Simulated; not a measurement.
# Si2NdIr2, PBE: a self-consistent calculation at fixed positions

Program: an electronic-structure code (development build), plane waves with its own PAW datasets. The cell is a known structure type with other elements put in, at an estimated volume. It was generated, and needn't be a real material.

## Input

Lengths are in Å, energies in eV and positions fractional. Keys for the starting density, mixing and convergence are left out.

```yaml
crystal:
  lattice:
    - [0.0, 4.009404, 0.0]
    - [4.009404, 0.0, 0.0]
    - [2.004702, 2.004702, -5.016818]
  atoms:
    - { symbol: Si, position: [0.38, 0.38, 0.24] }
    - { symbol: Si, position: [0.62, 0.62, 0.76] }
    - { symbol: Nd, position: [0.0, 0.0, 0.0] }
    - { symbol: Ir, position: [0.75, 0.25, 0.5] }
    - { symbol: Ir, position: [0.25, 0.75, 0.5] }
kpoints:
  mp_grid: { grid: [5, 5, 4], shift: [0.0, 0.0, 0.0] }
magnetization:
  spin_polarized: false
scf:
  occupations: { method: fermi_dirac, width: 0.0718 }
  lower_state_search: "off"
hamiltonian:
  pseudopotentials: { kind: paw }
  xc: pbe
basis:
  ecutwfc: 420
```

## Result

- Free energy: -32476.7311 eV per cell, -6495.3462 eV per atom (its zero depends on the PAW datasets)
- Energy extrapolated to zero smearing: -32476.5802 eV per cell
- Valence electrons: 56
- k-points at the start of the run: 33
- Spin: not polarised

Electrons near each atom are the smooth valence density's integral over a sphere (radii in Å: Si 1.40, Nd 1.40, Ir 1.40). The spheres may overlap, only waves up to 11 Å⁻¹ are summed, and the values aren't ionic charges.

| Atom | Electrons |
|---|---|
| Si 1 | 4.15 |
| Si 2 | 4.15 |
| Nd 3 | 11.62 |
| Ir 4 | 16.34 |
| Ir 5 | 16.34 |

Long-wave Fourier components of the smooth valence density, as its integral over the cell times exp(-iG·r), in electrons:

| h k l | d, Å | Re | Im |
|---|---|---|---|
| 0 0 1 | 5.017 | -17.1 | 0.00 |
| 0 1 0 | 3.723 | 5.72 | 0.00 |
| 0 1 1 | 3.723 | 5.72 | 0.00 |
| 1 0 0 | 3.723 | 5.72 | 0.00 |
| 1 0 1 | 3.723 | 5.72 | 0.00 |
| 1 1 1 | 2.835 | -11.0 | 0.00 |
| 1 -1 0 | 2.835 | -11.0 | 0.00 |
| 0 1 2 | 2.568 | 6.00 | 0.00 |
| 0 1 -1 | 2.568 | 6.00 | 0.00 |
| 1 0 2 | 2.568 | 6.00 | 0.00 |
| 1 0 -1 | 2.568 | 6.00 | 0.00 |
| 0 0 2 | 2.508 | 19.9 | 0.00 |
| 1 1 0 | 2.468 | 20.7 | 0.00 |
| 1 1 2 | 2.468 | 20.7 | 0.00 |

This state isn't known to be the ground state.
